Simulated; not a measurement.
# Br6Ti2, PBE: a self-consistent calculation at fixed positions

Program: an electronic-structure code (development build), plane waves with its own PAW datasets. The cell is strained, with displaced atoms. It was generated, and needn't be a real material.

## Input

Lengths are in Å, energies in eV and positions fractional. Keys for the starting density, mixing and convergence are left out.

```yaml
crystal:
  lattice:
    - [6.46625, 0.005224, 0.031131]
    - [3.232954, 5.62249, -0.002291]
    - [3.246265, 1.854008, 6.281026]
  atoms:
    - { symbol: Br, position: [0.079644, 0.885601, 0.790302] }
    - { symbol: Br, position: [0.906957, 0.077368, 0.243364] }
    - { symbol: Br, position: [0.305014, 0.455843, 0.179519] }
    - { symbol: Br, position: [0.669093, 0.640651, 0.707291] }
    - { symbol: Ti, position: [0.308682, 0.85665, 0.003095] }
    - { symbol: Ti, position: [0.637255, 0.182144, 0.986914] }
    - { symbol: Br, position: [0.613401, 0.762744, 0.278056] }
    - { symbol: Br, position: [0.472894, 0.222215, 0.745677] }
kpoints:
  mp_grid: { grid: [4, 4, 3], shift: [0.0, 0.5, 0.5] }
magnetization:
  spin_polarized: false
scf:
  occupations: { method: fermi_dirac }
  lower_state_search: "off"
hamiltonian:
  pseudopotentials: { kind: paw }
  xc: pbe
basis:
  ecutwfc: 420
```

## Result

- Free energy: -21706.0942 eV per cell, -2713.2618 eV per atom (its zero depends on the PAW datasets)
- Energy extrapolated to zero smearing: -21705.9392 eV per cell
- Valence electrons: 66
- k-points at the start of the run: 24
- Spin: not polarised

Electrons near each atom are the smooth valence density's integral over a sphere (radii in Å: Br 1.40, Ti 1.40). The spheres may overlap, only waves up to 11 Å⁻¹ are summed, and the values aren't ionic charges.

| Atom | Electrons |
|---|---|
| Br 1 | 6.13 |
| Br 2 | 6.10 |
| Br 3 | 6.28 |
| Br 4 | 6.09 |
| Ti 5 | 10.88 |
| Ti 6 | 10.97 |
| Br 7 | 6.05 |
| Br 8 | 6.19 |

Long-wave Fourier components of the smooth valence density, as its integral over the cell times exp(-iG·r), in electrons:

| h k l | d, Å | Re | Im |
|---|---|---|---|
| 0 0 1 | 6.271 | 22.1 | 0.92 |
| 0 1 0 | 5.395 | 11.8 | 2.59 |
| 1 1 1 | 5.377 | 11.4 | 4.58 |
| 1 0 0 | 5.356 | -14.4 | 0.94 |
| 1 0 1 | 4.833 | -7.61 | -8.14 |
| 1 1 0 | 4.811 | 11.8 | 3.40 |
| 0 1 1 | 4.810 | 9.73 | -1.66 |
| 0 1 -1 | 3.619 | 8.03 | -3.12 |
| 1 1 2 | 3.608 | 5.79 | 0.42 |
| 1 0 -1 | 3.586 | -6.65 | -2.73 |
| 1 2 1 | 3.243 | 3.21 | 0.90 |
| 1 -1 0 | 3.241 | -4.95 | -3.21 |
| 2 1 1 | 3.233 | -9.66 | -5.37 |
| 1 0 2 | 3.137 | -7.05 | -2.51 |

This state isn't known to be the ground state.
